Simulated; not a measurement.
# Cs2Cu4Cl6, r2SCAN: a self-consistent calculation at fixed positions

Program: an electronic-structure code (development build), plane waves with its own PAW datasets. The cell is a known structure type with other elements put in, then strained and with its atoms displaced. It was generated, and needn't be a real material.

## Input

Lengths are in Å, energies in eV and positions fractional. Keys for the starting density, mixing and convergence are left out.

```yaml
crystal:
  lattice:
    - [4.813582, 5.989357, 0.03155]
    - [4.812032, -5.988117, 0.062171]
    - [-0.055192, 0.014416, -5.67215]
  atoms:
    - { symbol: Cs, position: [0.662493, 0.323603, 0.73958] }
    - { symbol: Cs, position: [0.33117, 0.6787, 0.251302] }
    - { symbol: Cu, position: [0.840991, 0.8313, 0.966176] }
    - { symbol: Cu, position: [0.147196, 0.150818, 0.484268] }
    - { symbol: Cu, position: [0.158505, 0.162712, 4.1e-05] }
    - { symbol: Cu, position: [0.853398, 0.84921, 0.490548] }
    - { symbol: Cl, position: [0.108028, 0.870401, 0.727919] }
    - { symbol: Cl, position: [0.881758, 0.13707, 0.226407] }
    - { symbol: Cl, position: [0.609918, 0.841647, 0.737536] }
    - { symbol: Cl, position: [0.409206, 0.161318, 0.243761] }
    - { symbol: Cl, position: [0.823693, 0.601586, 0.260767] }
    - { symbol: Cl, position: [0.165864, 0.407576, 0.763565] }
kpoints:
  mp_grid: { grid: [3, 3, 3], shift: [0.5, 0.0, 0.0] }
magnetization:
  spin_polarized: false
scf:
  occupations: { method: fermi_dirac }
  lower_state_search: "off"
hamiltonian:
  pseudopotentials: { kind: paw }
  xc: r2scan
basis:
  ecutwfc: 500
```

## Result

- Free energy: -44411.4289 eV per cell, -3700.9524 eV per atom (its zero depends on the PAW datasets)
- Energy extrapolated to zero smearing: -44411.4289 eV per cell
- Valence electrons: 136
- k-points at the start of the run: 14
- Spin: not polarised

Electrons near each atom are the smooth valence density's integral over a sphere (radii in Å: Cs 1.40, Cu 1.40, Cl 1.28). The spheres may overlap, only waves up to 11 Å⁻¹ are summed, and the values aren't ionic charges.

| Atom | Electrons |
|---|---|
| Cs 1 | 6.66 |
| Cs 2 | 6.67 |
| Cu 3 | 18.46 |
| Cu 4 | 18.27 |
| Cu 5 | 18.39 |
| Cu 6 | 18.52 |
| Cl 7 | 6.26 |
| Cl 8 | 6.22 |
| Cl 9 | 6.30 |
| Cl 10 | 6.24 |
| Cl 11 | 6.26 |
| Cl 12 | 6.24 |

Long-wave Fourier components of the smooth valence density, as its integral over the cell times exp(-iG·r), in electrons:

| h k l | d, Å | Re | Im |
|---|---|---|---|
| 1 0 0 | 7.503 | 39.4 | 0.99 |
| 0 1 0 | 7.501 | 37.8 | 0.40 |
| 1 -1 0 | 5.989 | 65.3 | -0.79 |
| 0 0 1 | 5.671 | -0.81 | 0.87 |
| 1 1 0 | 4.812 | -23.3 | 0.60 |
| 0 1 -1 | 4.564 | 1.87 | -2.09 |
| 1 0 -1 | 4.551 | 1.08 | -1.68 |
| 1 0 1 | 4.498 | -4.57 | 0.37 |
| 0 1 1 | 4.484 | -7.43 | -1.69 |
| 1 -1 1 | 4.128 | -1.92 | 2.86 |
| 1 -1 -1 | 4.107 | 1.42 | -0.17 |
| 2 0 0 | 3.752 | -26.7 | -0.73 |
| 0 2 0 | 3.751 | -32.5 | -0.58 |
| 1 1 -1 | 3.705 | 1.11 | 0.71 |

This state isn't known to be the ground state.
